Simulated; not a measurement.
# BeSe, PBE: a self-consistent calculation at fixed positions

Program: an electronic-structure code (development build), plane waves with its own PAW datasets. The cell matches entry 9008837 of the Crystallography Open Database, at 1.042 times its volume per atom.

## Input

Lengths are in Å, energies in eV and positions fractional. Keys for the starting density, mixing and convergence are left out.

```yaml
crystal:
  lattice:
    - [0.0, 2.569996, 2.569996]
    - [2.569996, 0.0, 2.569996]
    - [2.569996, 2.569996, 0.0]
  atoms:
    - { symbol: Be, position: [0.0, 0.0, 0.0] }
    - { symbol: Se, position: [0.25, 0.25, 0.25] }
kpoints:
  mp_grid: { grid: [6, 6, 6], shift: [0.0, 0.0, 0.0] }
magnetization:
  spin_polarized: false
scf:
  occupations: { method: fermi_dirac }
  lower_state_search: "off"
hamiltonian:
  pseudopotentials: { kind: paw }
  xc: pbe
basis:
  ecutwfc: 420
```

## Result

- Free energy: -5563.4293 eV per cell, -2781.7147 eV per atom (its zero depends on the PAW datasets)
- Energy extrapolated to zero smearing: -5563.4293 eV per cell
- Valence electrons: 18
- k-points at the start of the run: 16
- Spin: not polarised

Electrons near each atom are the smooth valence density's integral over a sphere (radii in Å: Be 1.31, Se 1.40). The spheres may overlap, only waves up to 11 Å⁻¹ are summed, and the values aren't ionic charges.

| Atom | Electrons |
|---|---|
| Be 1 | 2.17 |
| Se 2 | 15.26 |

Long-wave Fourier components of the smooth valence density, as its integral over the cell times exp(-iG·r), in electrons:

| h k l | d, Å | Re | Im |
|---|---|---|---|
| 0 0 1 | 2.968 | 0.54 | -10.9 |
| 0 1 0 | 2.968 | 0.54 | -10.9 |
| 1 0 0 | 2.968 | 0.54 | -10.9 |
| 1 1 1 | 2.968 | 0.54 | 10.9 |
| 0 1 1 | 2.570 | -9.44 | 0.00 |
| 1 0 1 | 2.570 | -9.44 | 0.00 |
| 1 1 0 | 2.570 | -9.44 | 0.00 |
| 0 1 -1 | 1.817 | 7.01 | 0.00 |
| 1 0 -1 | 1.817 | 7.01 | 0.00 |
| 1 1 2 | 1.817 | 7.01 | 0.00 |
| 1 2 1 | 1.817 | 7.01 | 0.00 |
| 1 -1 0 | 1.817 | 7.01 | 0.00 |
| 2 1 1 | 1.817 | 7.01 | 0.00 |
| 0 1 2 | 1.550 | -0.11 | 5.79 |

This state isn't known to be the ground state.
